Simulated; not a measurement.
# Pb4As8, r2SCAN: a self-consistent calculation at fixed positions

Program: an electronic-structure code (development build), plane waves with its own PAW datasets. The cell is a known structure type with other elements put in, then strained and with its atoms displaced. It was generated, and needn't be a real material.

## Input

Lengths are in Å, energies in eV and positions fractional. Keys for the starting density, mixing and convergence are left out.

```yaml
crystal:
  lattice:
    - [7.208542, 0.011983, 0.005689]
    - [0.007255, 4.372263, 0.016123]
    - [0.006759, 0.031637, 8.499573]
  atoms:
    - { symbol: Pb, position: [0.258079, 0.282105, 0.054311] }
    - { symbol: Pb, position: [0.226871, 0.799829, 0.614048] }
    - { symbol: Pb, position: [0.796914, 0.220637, 0.421664] }
    - { symbol: Pb, position: [0.733859, 0.777362, 0.864551] }
    - { symbol: As, position: [0.853474, 0.316242, 0.097486] }
    - { symbol: As, position: [0.640905, 0.712954, 0.574907] }
    - { symbol: As, position: [0.384679, 0.17, 0.447498] }
    - { symbol: As, position: [0.164126, 0.726285, 0.922247] }
    - { symbol: As, position: [0.457353, 0.243105, 0.83061] }
    - { symbol: As, position: [0.071985, 0.744695, 0.355815] }
    - { symbol: As, position: [0.947143, 0.27576, 0.678609] }
    - { symbol: As, position: [0.515999, 0.723511, 0.167012] }
kpoints:
  mp_grid: { grid: [3, 4, 2], shift: [0.0, 0.0, 0.5] }
magnetization:
  spin_polarized: false
scf:
  occupations: { method: fermi_dirac }
  lower_state_search: "off"
hamiltonian:
  pseudopotentials: { kind: paw }
  xc: r2scan
basis:
  ecutwfc: 500
```

## Result

- Free energy: -86589.0983 eV per cell, -7215.7582 eV per atom (its zero depends on the PAW datasets)
- Energy extrapolated to zero smearing: -86588.9698 eV per cell
- Valence electrons: 176
- k-points at the start of the run: 12
- Spin: not polarised

Electrons near each atom are the smooth valence density's integral over a sphere (radii in Å: Pb 1.40, As 1.40). The spheres may overlap, only waves up to 11 Å⁻¹ are summed, and the values aren't ionic charges.

| Atom | Electrons |
|---|---|
| Pb 1 | 12.40 |
| Pb 2 | 12.29 |
| Pb 3 | 12.20 |
| Pb 4 | 12.09 |
| As 5 | 13.79 |
| As 6 | 14.04 |
| As 7 | 13.94 |
| As 8 | 14.20 |
| As 9 | 14.11 |
| As 10 | 13.97 |
| As 11 | 14.09 |
| As 12 | 13.73 |

Long-wave Fourier components of the smooth valence density, as its integral over the cell times exp(-iG·r), in electrons:

| h k l | d, Å | Re | Im |
|---|---|---|---|
| 0 0 1 | 8.499 | -3.29 | 9.69 |
| 1 0 0 | 7.208 | -1.71 | -3.56 |
| 1 0 1 | 5.502 | -1.77 | -6.85 |
| 1 0 -1 | 5.493 | -1.52 | -4.86 |
| 0 1 0 | 4.372 | -2.86 | 1.77 |
| 0 0 2 | 4.250 | 17.7 | 0.43 |
| 0 1 1 | 3.900 | -12.8 | 0.21 |
| 0 1 -1 | 3.876 | -11.7 | -4.76 |
| 1 1 0 | 3.744 | 0.61 | -8.81 |
| 1 -1 0 | 3.733 | -12.5 | -3.99 |
| 1 0 2 | 3.663 | 7.24 | -6.59 |
| 1 0 -2 | 3.658 | -10.5 | -8.95 |
| 2 0 0 | 3.604 | -6.06 | 4.12 |
| 1 1 1 | 3.435 | -8.41 | -1.20 |

This state isn't known to be the ground state.
